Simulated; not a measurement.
# Au2Rh2As2, r2SCAN with spin-orbit coupling: a self-consistent calculation at fixed positions

Program: an electronic-structure code (development build), plane waves with its own PAW datasets. The cell is a known structure type with other elements put in, then strained and with its atoms displaced. It was generated, and needn't be a real material.

## Input

Lengths are in Å, energies in eV and positions fractional. Keys for the starting density, mixing and convergence are left out.

```yaml
crystal:
  lattice:
    - [3.705184, -0.052046, 0.00016]
    - [-0.052046, 3.723671, 0.001242]
    - [0.000277, 0.002147, 6.455125]
  atoms:
    - { symbol: Au, position: [0.003936, 0.017579, 0.005276] }
    - { symbol: Au, position: [0.503684, 0.500352, 0.004166] }
    - { symbol: Rh, position: [0.011777, 0.502115, 0.7421], spin: 1, spin_axis: [4.0e-05, 0.00033, 1.0] }
    - { symbol: Rh, position: [0.485072, 0.995548, 0.243593], spin: 1, spin_axis: [4.0e-05, 0.00033, 1.0] }
    - { symbol: As, position: [0.978732, 0.481314, 0.363264] }
    - { symbol: As, position: [0.500855, 0.99554, 0.643228] }
kpoints:
  mp_grid: { grid: [5, 5, 3], shift: [0.0, 0.0, 0.5] }
magnetization:
  noncollinear: true
  spin_orbit: true
scf:
  occupations: { method: methfessel_paxton, width: 0.2904 }
hamiltonian:
  pseudopotentials: { kind: paw_fr }
  xc: r2scan
basis:
  ecutwfc: 500
```

## Result

- Free energy: -48813.0155 eV per cell, -8135.5026 eV per atom (its zero depends on the PAW datasets)
- Energy extrapolated to zero smearing: -48813.0067 eV per cell
- Valence electrons: 102
- k-points at the start of the run: 75
- Spin: spinor wavefunctions, with every site's spin moment under 0.01 μB

Electrons near each atom are the smooth valence density's integral over a sphere (radii in Å: Au 1.40, Rh 1.40, As 1.40). The spheres may overlap, only waves up to 11 Å⁻¹ are summed, and the values aren't ionic charges.

| Atom | Electrons |
|---|---|
| Au 1 | 18.60 |
| Au 2 | 18.58 |
| Rh 3 | 16.74 |
| Rh 4 | 16.89 |
| As 5 | 14.10 |
| As 6 | 14.06 |

Long-wave Fourier components of the smooth valence density, as its integral over the cell times exp(-iG·r), in electrons:

| h k l | d, Å | Re | Im |
|---|---|---|---|
| 0 0 1 | 6.455 | 16.4 | -0.66 |
| 0 1 0 | 3.723 | -0.02 | -1.97 |
| 1 0 0 | 3.704 | -0.07 | -0.56 |
| 0 0 2 | 3.228 | -1.75 | -3.38 |
| 0 1 1 | 3.226 | 0.19 | -7.47 |
| 0 1 -1 | 3.224 | 2.27 | 6.03 |
| 1 0 1 | 3.213 | -0.50 | 5.53 |
| 1 0 -1 | 3.213 | -2.08 | -7.45 |
| 1 -1 0 | 2.663 | -16.8 | 0.78 |
| 1 1 0 | 2.590 | -16.2 | -4.36 |
| 1 -1 -1 | 2.462 | 31.6 | 1.26 |
| 1 -1 1 | 2.462 | 28.7 | -0.30 |
| 0 1 2 | 2.439 | 0.41 | -18.0 |
| 0 1 -2 | 2.438 | -1.96 | 15.5 |

This state isn't known to be the ground state.
